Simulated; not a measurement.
# O8PrCu4Ba2, PBE: a self-consistent calculation at fixed positions

Program: an electronic-structure code (development build), plane waves with its own PAW datasets. The cell is strained, with displaced atoms. It was generated, and needn't be a real material.

## Input

Lengths are in Å, energies in eV and positions fractional. Keys for the starting density, mixing and convergence are left out.

```yaml
crystal:
  lattice:
    - [-3.884099, -0.043631, 0.03884]
    - [-0.043844, -4.034494, -0.005061]
    - [-0.114553, 2.034945, 14.041713]
  atoms:
    - { symbol: O, position: [0.493674, 0.02186, 0.101017] }
    - { symbol: O, position: [0.55533, 0.979299, 0.902381] }
    - { symbol: Pr, position: [0.552456, 0.541974, 0.005603] }
    - { symbol: Cu, position: [0.978251, 0.229664, 0.434563] }
    - { symbol: Cu, position: [0.981899, 0.801451, 0.589448] }
    - { symbol: Cu, position: [0.010769, 0.063195, 0.132184] }
    - { symbol: Cu, position: [0.091378, 0.909336, 0.867482] }
    - { symbol: O, position: [0.944347, 0.755259, 0.438979] }
    - { symbol: O, position: [0.976907, 0.295567, 0.559943] }
    - { symbol: O, position: [0.987171, 0.542791, 0.102941] }
    - { symbol: O, position: [0.981527, 0.48758, 0.894231] }
    - { symbol: O, position: [0.957684, 0.089274, 0.283899] }
    - { symbol: O, position: [0.013694, 0.88116, 0.707376] }
    - { symbol: Ba, position: [0.528045, 0.641356, 0.278455] }
    - { symbol: Ba, position: [0.483968, 0.366468, 0.730947] }
kpoints:
  mp_grid: { grid: [5, 5, 2], shift: [0.0, 0.5, 0.0] }
magnetization:
  spin_polarized: false
scf:
  occupations: { method: fermi_dirac }
  lower_state_search: "off"
hamiltonian:
  pseudopotentials: { kind: paw }
  xc: pbe
basis:
  ecutwfc: 420
```

## Result

- Free energy: -49876.8612 eV per cell, -3325.1241 eV per atom (its zero depends on the PAW datasets)
- Energy extrapolated to zero smearing: -49876.6510 eV per cell
- Valence electrons: 157
- k-points at the start of the run: 26
- Spin: not polarised

Electrons near each atom are the smooth valence density's integral over a sphere (radii in Å: O 0.95, Pr 1.40, Cu 1.40, Ba 1.40). The spheres may overlap, only waves up to 11 Å⁻¹ are summed, and the values aren't ionic charges.

| Atom | Electrons |
|---|---|
| O 1 | 5.66 |
| O 2 | 5.62 |
| Pr 3 | 10.56 |
| Cu 4 | 19.07 |
| Cu 5 | 19.34 |
| Cu 6 | 18.88 |
| Cu 7 | 19.00 |
| O 8 | 5.55 |
| O 9 | 5.63 |
| O 10 | 5.65 |
| O 11 | 5.63 |
| O 12 | 5.59 |
| O 13 | 5.74 |
| Ba 14 | 7.39 |
| Ba 15 | 7.38 |

Long-wave Fourier components of the smooth valence density, as the integral over the cell of the density times exp(-iG·r), in electrons:

| h k l | d, Å | Re | Im |
|---|---|---|---|
| 0 0 1 | 14.037 | 6.99 | 2.01 |
| 0 0 2 | 7.019 | 16.9 | -3.36 |
| 0 0 3 | 4.679 | -21.0 | -0.04 |
| 0 1 -1 | 3.994 | 25.6 | 5.79 |
| 0 1 0 | 3.991 | 28.3 | 5.90 |
| 1 0 0 | 3.883 | 63.8 | 3.01 |
| 1 0 1 | 3.761 | -17.0 | -7.19 |
| 1 0 -1 | 3.723 | -32.4 | -8.96 |
| 0 1 -2 | 3.708 | -12.2 | 0.74 |
| 0 1 1 | 3.700 | -13.5 | 4.65 |
| 0 0 4 | 3.509 | -37.1 | 2.01 |
| 1 0 2 | 3.426 | 17.5 | 1.19 |
| 1 0 -2 | 3.369 | 9.85 | 11.7 |
| 0 1 -3 | 3.280 | 5.48 | 4.83 |

This state isn't known to be the ground state. Spin polarisation was switched off, and a magnetic state may lie much lower.
